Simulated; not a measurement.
# Rb4Se6, a composed functional: a self-consistent calculation at fixed positions

Program: an electronic-structure code (development build), plane waves with its own PAW datasets. The cell is strained, with displaced atoms. It was generated, and needn't be a real material.

## Input

Lengths are in Å, energies in eV and positions fractional. Keys for the starting density, mixing and convergence are left out.

```yaml
crystal:
  lattice:
    - [4.129175, 5.418151, 0.002312]
    - [3.994588, -5.320774, 0.058528]
    - [-0.061777, 0.0413, -7.883228]
  atoms:
    - { symbol: Rb, position: [0.071268, 0.914287, 0.060911] }
    - { symbol: Rb, position: [0.895706, 0.079562, 0.544761] }
    - { symbol: Se, position: [0.802383, 0.204594, 0.99487] }
    - { symbol: Se, position: [0.23121, 0.779956, 0.502746] }
    - { symbol: Se, position: [0.042564, 0.394088, 0.176603] }
    - { symbol: Se, position: [0.910423, 0.581058, 0.650834] }
    - { symbol: Se, position: [0.587007, 0.897845, 0.16694] }
    - { symbol: Se, position: [0.423844, 0.083959, 0.691124] }
    - { symbol: Rb, position: [0.58033, 0.446014, 0.311319] }
    - { symbol: Rb, position: [0.416668, 0.56616, 0.815577] }
kpoints:
  mp_grid: { grid: [3, 3, 3], shift: [0.0, 0.0, 0.0] }
magnetization:
  spin_polarized: false
scf:
  occupations: { method: methfessel_paxton, width: 0.1848 }
  lower_state_search: "off"
hamiltonian:
  pseudopotentials: { kind: paw }
  xc:
    exchange: { pbe: { weight: 1.0, kappa: 0.581, mu: 0.1351 } }
    correlation: lyp
basis:
  ecutwfc: 420
```

## Result

- Free energy: -45400.4586 eV per cell, -4540.0459 eV per atom (its zero depends on the PAW datasets)
- Energy extrapolated to zero smearing: -45400.4642 eV per cell
- Valence electrons: 132
- k-points at the start of the run: 14
- Spin: not polarised

Electrons near each atom are the smooth valence density's integral over a sphere (radii in Å: Rb 1.40, Se 1.40). The spheres may overlap, only waves up to 11 Å⁻¹ are summed, and the values aren't ionic charges.

| Atom | Electrons |
|---|---|
| Rb 1 | 7.48 |
| Rb 2 | 7.46 |
| Se 3 | 14.99 |
| Se 4 | 14.83 |
| Se 5 | 15.06 |
| Se 6 | 14.89 |
| Se 7 | 14.90 |
| Se 8 | 14.87 |
| Rb 9 | 7.45 |
| Rb 10 | 7.45 |

Long-wave Fourier components of the smooth valence density, as the integral over the cell of the density times exp(-iG·r), in electrons:

| h k l | d, Å | Re | Im |
|---|---|---|---|
| 0 0 1 | 7.882 | -0.10 | -0.35 |
| 1 0 0 | 6.555 | 7.12 | 5.35 |
| 0 1 0 | 6.401 | 6.10 | 0.64 |
| 1 -1 0 | 5.368 | -37.7 | 4.87 |
| 1 0 -1 | 5.055 | -5.69 | 21.6 |
| 1 0 1 | 5.025 | 7.31 | 13.4 |
| 0 1 -1 | 5.015 | 5.86 | -20.9 |
| 0 1 1 | 4.924 | 2.78 | -18.2 |
| 1 -1 1 | 4.459 | 30.6 | 25.0 |
| 1 -1 -1 | 4.415 | -25.0 | 28.9 |
| 1 1 0 | 4.061 | -2.66 | -6.67 |
| 0 0 2 | 3.941 | -1.33 | -40.0 |
| 1 1 -1 | 3.633 | 7.06 | -1.45 |
| 1 1 1 | 3.587 | -6.10 | -2.59 |

This state isn't known to be the ground state.
